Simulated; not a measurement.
# Os4Cl4, r2SCAN with spin-orbit coupling: a self-consistent calculation at fixed positions

Program: an electronic-structure code (development build), plane waves with its own PAW datasets. The cell is a known structure type with other elements put in, at an estimated volume. It was generated, and needn't be a real material.

## Input

Lengths are in Å, energies in eV and positions fractional. Keys for the starting density, mixing and convergence are left out.

```yaml
crystal:
  lattice:
    - [5.836862, 0.0, 0.0]
    - [0.0, 3.625321, 0.0]
    - [0.0, 0.0, 6.442894]
  atoms:
    - { symbol: Os, position: [0.0053, 0.25, 0.2037], spin: 2, spin_axis: [0.0, 0.0, 1.0] }
    - { symbol: Os, position: [0.4947, 0.75, 0.7037], spin: -2, spin_axis: [0.0, 0.0, 1.0] }
    - { symbol: Os, position: [0.5053, 0.25, 0.2963], spin: 2, spin_axis: [0.0, 0.0, 1.0] }
    - { symbol: Os, position: [0.9947, 0.75, 0.7963], spin: -2, spin_axis: [0.0, 0.0, 1.0] }
    - { symbol: Cl, position: [0.1992, 0.25, 0.5808] }
    - { symbol: Cl, position: [0.3008, 0.75, 0.0808] }
    - { symbol: Cl, position: [0.6992, 0.25, 0.9192] }
    - { symbol: Cl, position: [0.8008, 0.75, 0.4192] }
kpoints:
  mp_grid: { grid: [3, 5, 3], shift: [0.0, 0.5, 0.0] }
magnetization:
  noncollinear: true
  spin_orbit: true
scf:
  occupations: { method: gaussian, width: 0.0112 }
hamiltonian:
  pseudopotentials: { kind: paw_fr }
  xc: r2scan
total_charge: -1
basis:
  ecutwfc: 500
```

## Result

- Free energy: -49795.4037 eV per cell, -6224.4255 eV per atom (its zero depends on the PAW datasets)
- Energy extrapolated to zero smearing: -49795.4033 eV per cell
- Valence electrons: 93
- k-points at the start of the run: 20
- Spin: spinor wavefunctions
- Total spin moment of the cell: about (0.0, 0.0, 0.0) μB

Electrons near each atom are the smooth valence density's integral over a sphere (radii in Å: Os 1.40, Cl 1.28). The spheres may overlap, only waves up to 11 Å⁻¹ are summed, and the values aren't ionic charges. The spin moments are the program's own, under a smooth weight round each atom that overlaps its neighbours', so an atom can show some of a neighbour's spin and they needn't add up to the total.

| Atom | Electrons | Spin moment (x, y, z), μB |
|---|---|---|
| Os 1 | 14.74 | 0.00, 0.00, 0.78 |
| Os 2 | 14.74 | 0.00, 0.00, -0.78 |
| Os 3 | 14.74 | 0.00, 0.00, 0.78 |
| Os 4 | 14.74 | 0.00, 0.00, -0.78 |
| Cl 5 | 6.43 | -0.01, 0.00, -0.05 |
| Cl 6 | 6.43 | -0.01, 0.00, 0.05 |
| Cl 7 | 6.43 | 0.01, 0.00, -0.05 |
| Cl 8 | 6.43 | 0.01, 0.00, 0.05 |

Long-wave Fourier components of the smooth valence density, as its integral over the cell times exp(-iG·r), in electrons:

| h k l | d, Å | Re | Im |
|---|---|---|---|
| 1 0 1 | 4.326 | 8.44 | 0.00 |
| 1 0 -1 | 4.326 | 8.44 | 0.00 |
| 0 0 2 | 3.221 | -24.7 | 0.00 |
| 0 1 1 | 3.159 | -29.7 | 0.00 |
| 0 1 -1 | 3.159 | 29.7 | 0.00 |
| 2 0 0 | 2.918 | 25.0 | 0.00 |
| 1 0 2 | 2.820 | -10.6 | 0.00 |
| 1 0 -2 | 2.820 | 10.6 | 0.00 |
| 1 1 1 | 2.779 | 9.74 | 0.00 |
| 1 1 -1 | 2.779 | 9.74 | 0.00 |
| 1 -1 1 | 2.779 | -9.74 | 0.00 |
| 1 -1 -1 | 2.779 | -9.74 | 0.00 |
| 2 0 1 | 2.658 | 1.30 | 0.00 |
| 2 0 -1 | 2.658 | -1.30 | 0.00 |

This state isn't known to be the ground state.
